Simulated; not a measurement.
# Cl2N2Hf2, a composed functional: a self-consistent calculation at fixed positions

Program: an electronic-structure code (development build), plane waves with its own PAW datasets. The cell is a known structure type with other elements put in, then strained and with its atoms displaced. It was generated, and needn't be a real material.

## Input

Lengths are in Å, energies in eV and positions fractional. Keys for the starting density, mixing and convergence are left out.

```yaml
crystal:
  lattice:
    - [4.003477, -0.006842, -0.039331]
    - [-0.005918, 3.542238, -0.006129]
    - [-0.08259, -0.014878, 8.265824]
  atoms:
    - { symbol: Cl, position: [0.232742, 0.263399, 0.336845] }
    - { symbol: Cl, position: [0.728197, 0.798975, 0.686129] }
    - { symbol: "N", position: [0.24861, 0.265652, 0.955831] }
    - { symbol: "N", position: [0.783988, 0.717711, 0.031038] }
    - { symbol: Hf, position: [0.269089, 0.736515, 0.096498] }
    - { symbol: Hf, position: [0.766247, 0.250272, 0.914292] }
kpoints:
  mp_grid: { grid: [3, 3, 1], shift: [0, 0, 0] }
magnetization:
  spin_polarized: false
scf:
  occupations: { method: fermi_dirac }
hamiltonian:
  pseudopotentials: { kind: paw }
  xc: { preset: r2scan0, exx: 0.101 }
basis:
  ecutwfc: 500
```

## Result

The hybrid ran on the mesh above. Its free energy and density were then corrected to a 5×5×2 mesh, by adding the change that an r2SCAN run showed between the two meshes.

- Free energy: -34410.2781 eV per cell, -5735.0463 eV per atom (its zero depends on the PAW datasets)
- Valence electrons: 76
- k-points at the start of the run: 5
- Spin: not polarised

Electrons near each atom are the smooth valence density's integral over a sphere (radii in Å: Cl 1.28, N 1.02, Hf 1.40). The spheres may overlap, only waves up to 11 Å⁻¹ are summed, and the values aren't ionic charges.

| Atom | Electrons |
|---|---|
| Cl 1 | 6.23 |
| Cl 2 | 6.29 |
| N 3 | 5.26 |
| N 4 | 5.34 |
| Hf 5 | 24.39 |
| Hf 6 | 24.77 |

Long-wave Fourier components of the smooth valence density, as its integral over the cell times exp(-iG·r), in electrons:

| h k l | d, Å | Re | Im |
|---|---|---|---|
| 0 0 1 | 8.265 | 44.2 | -0.52 |
| 0 0 2 | 4.132 | 18.8 | 0.32 |
| 1 0 0 | 4.003 | 0.47 | -0.03 |
| 1 0 -1 | 3.631 | 27.3 | 0.12 |
| 1 0 1 | 3.575 | -25.7 | 2.47 |
| 0 1 0 | 3.542 | -1.89 | -0.34 |
| 0 1 -1 | 3.260 | -17.3 | -2.52 |
| 0 1 1 | 3.252 | 11.8 | 2.17 |
| 1 0 -2 | 2.904 | 23.3 | -2.21 |
| 1 0 2 | 2.847 | -21.3 | 5.27 |
| 0 0 3 | 2.755 | 6.32 | -0.21 |
| 0 1 -2 | 2.694 | -38.8 | -2.91 |
| 0 1 2 | 2.685 | 34.7 | -1.89 |
| 1 -1 0 | 2.657 | -19.9 | 5.68 |

This state isn't known to be the ground state.
